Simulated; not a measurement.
# DyKS2, r2SCAN: a self-consistent calculation at fixed positions

Program: an electronic-structure code (development build), plane waves with its own PAW datasets. The cell is a known structure type with other elements put in, at an estimated volume. It was generated, and needn't be a real material.

## Input

Lengths are in Å, energies in eV and positions fractional. Keys for the starting density, mixing and convergence are left out.

```yaml
crystal:
  lattice:
    - [3.987586, 0.0, 0.0]
    - [-1.993793, 3.453353, 0.0]
    - [0.0, -2.302232, 7.232973]
  atoms:
    - { symbol: Dy, position: [0.5, 0.0, 0.5] }
    - { symbol: K, position: [0.0, 0.0, 0.0] }
    - { symbol: S, position: [0.23444, 0.46888, 0.70332] }
    - { symbol: S, position: [0.76556, 0.53112, 0.29668] }
kpoints:
  mp_grid: { grid: [5, 6, 3], shift: [0.5, 0.5, 0.5] }
magnetization:
  spin_polarized: false
scf:
  occupations: { method: fermi_dirac }
  lower_state_search: standard
hamiltonian:
  pseudopotentials: { kind: paw }
  xc: r2scan
basis:
  ecutwfc: 500
```

## Result

- Free energy: -13975.7975 eV per cell, -3493.9494 eV per atom (its zero depends on the PAW datasets)
- Energy extrapolated to zero smearing: -13975.6725 eV per cell
- Valence electrons: 41
- k-points at the start of the run: 45
- Spin: not polarised

Electrons near each atom are the smooth valence density's integral over a sphere (radii in Å: Dy 1.40, K 1.40, S 1.32). The spheres may overlap, only waves up to 11 Å⁻¹ are summed, and the values aren't ionic charges.

| Atom | Electrons |
|---|---|
| Dy 1 | 17.79 |
| K 2 | 7.87 |
| S 3 | 5.42 |
| S 4 | 5.42 |

Long-wave Fourier components of the smooth valence density, as its integral over the cell times exp(-iG·r), in electrons:

| h k l | d, Å | Re | Im |
|---|---|---|---|
| 0 0 1 | 7.233 | -13.2 | 0.00 |
| 0 0 2 | 3.616 | 14.0 | 0.00 |
| 0 1 -1 | 3.410 | -7.35 | 0.00 |
| 1 0 0 | 3.410 | -7.34 | 0.00 |
| 1 -1 0 | 3.410 | -7.35 | 0.00 |
| 1 0 -1 | 3.291 | 12.7 | 0.00 |
| 1 -1 1 | 3.291 | 12.7 | 0.00 |
| 0 1 0 | 3.291 | 12.7 | 0.00 |
| 0 1 -2 | 2.913 | 22.0 | 0.00 |
| 1 0 1 | 2.913 | 22.0 | 0.00 |
| 1 -1 -1 | 2.913 | 22.0 | 0.00 |
| 1 0 -2 | 2.702 | -5.00 | 0.00 |
| 1 -1 2 | 2.702 | -5.00 | 0.00 |
| 0 1 1 | 2.702 | -5.00 | 0.00 |

This state isn't known to be the ground state.
